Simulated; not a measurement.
# Fe2P2, PBEsol +U: a self-consistent calculation at fixed positions

Program: an electronic-structure code (development build), plane waves with its own PAW datasets. The cell is a known structure type with other elements put in, at an estimated volume. It was generated, and needn't be a real material.

## Input

Lengths are in Å, energies in eV and positions fractional. Keys for the starting density, mixing and convergence are left out.

```yaml
crystal:
  lattice:
    - [5.04677058, 2.52338529, 2.52338529]
    - [2.52338529, 5.04677058, 2.52338529]
    - [2.52338529, 2.52338529, 5.04677058]
  atoms:
    - { symbol: Fe, position: [0.0, 0.0, 0.0], spin: 5.0 }
    - { symbol: Fe, position: [0.5, 0.5, 0.5], spin: 5.0 }
    - { symbol: P, position: [0.25, 0.25, 0.25] }
    - { symbol: P, position: [0.75, 0.75, 0.75] }
kpoints:
  mp_grid: { grid: [6, 6, 6], shift: [0.0, 0.0, 0.0] }
magnetization:
  spin_polarized: true
scf:
  occupations: { method: fermi_dirac }
hamiltonian:
  pseudopotentials: { kind: paw }
  xc: pbesol
  hubbard:
    projectors: all-electron-ortho-atomic
    sites: [{ species: Fe, l: d, u_eff: 3.97 }]
basis:
  ecutwfc: 420
```

## Result

- Free energy: -10372.8200 eV per cell, -2593.2050 eV per atom (its zero depends on the PAW datasets)
- Energy extrapolated to zero smearing: -10372.7999 eV per cell
- Valence electrons: 42
- k-points at the start of the run: 112 (the crystal's symmetry wasn't imposed)
- Spin: collinear
- Total spin moment of the cell: about 6.1 μB

Electrons near each atom are the smooth valence density's integral over a sphere (radii in Å: Fe 1.40, P 1.39). The spheres may overlap, only waves up to 11 Å⁻¹ are summed, and the values aren't ionic charges. The spin moments are the program's own, from other spheres that don't overlap.

| Atom | Electrons | Spin moment, μB |
|---|---|---|
| Fe 1 | 15.36 | 3.17 |
| Fe 2 | 15.36 | 3.18 |
| P 3 | 4.53 | -0.19 |
| P 4 | 4.53 | -0.19 |

Long-wave Fourier components of the smooth valence density, as its integral over the cell times exp(-iG·r), in electrons:

| h k l | d, Å | Re | Im |
|---|---|---|---|
| 0 0 1 | 3.043 | -0.07 | 0.00 |
| 0 1 0 | 3.043 | -0.07 | 0.00 |
| 1 0 0 | 3.043 | 0.04 | 0.00 |
| 0 1 1 | 2.914 | 18.9 | 0.00 |
| 1 0 1 | 2.914 | 19.0 | 0.00 |
| 1 1 0 | 2.914 | 19.0 | 0.00 |
| 2 2 2 | 2.914 | 19.0 | 0.00 |
| 1 1 2 | 2.523 | 22.4 | 0.00 |
| 1 2 1 | 2.523 | 22.4 | 0.00 |
| 2 1 1 | 2.523 | 22.5 | 0.00 |
| 1 2 2 | 2.316 | 0.05 | 0.00 |
| 2 1 2 | 2.316 | 0.03 | 0.00 |
| 2 2 1 | 2.316 | 0.03 | 0.00 |
| 2 3 2 | 1.942 | -0.04 | 0.00 |

This state isn't known to be the ground state.
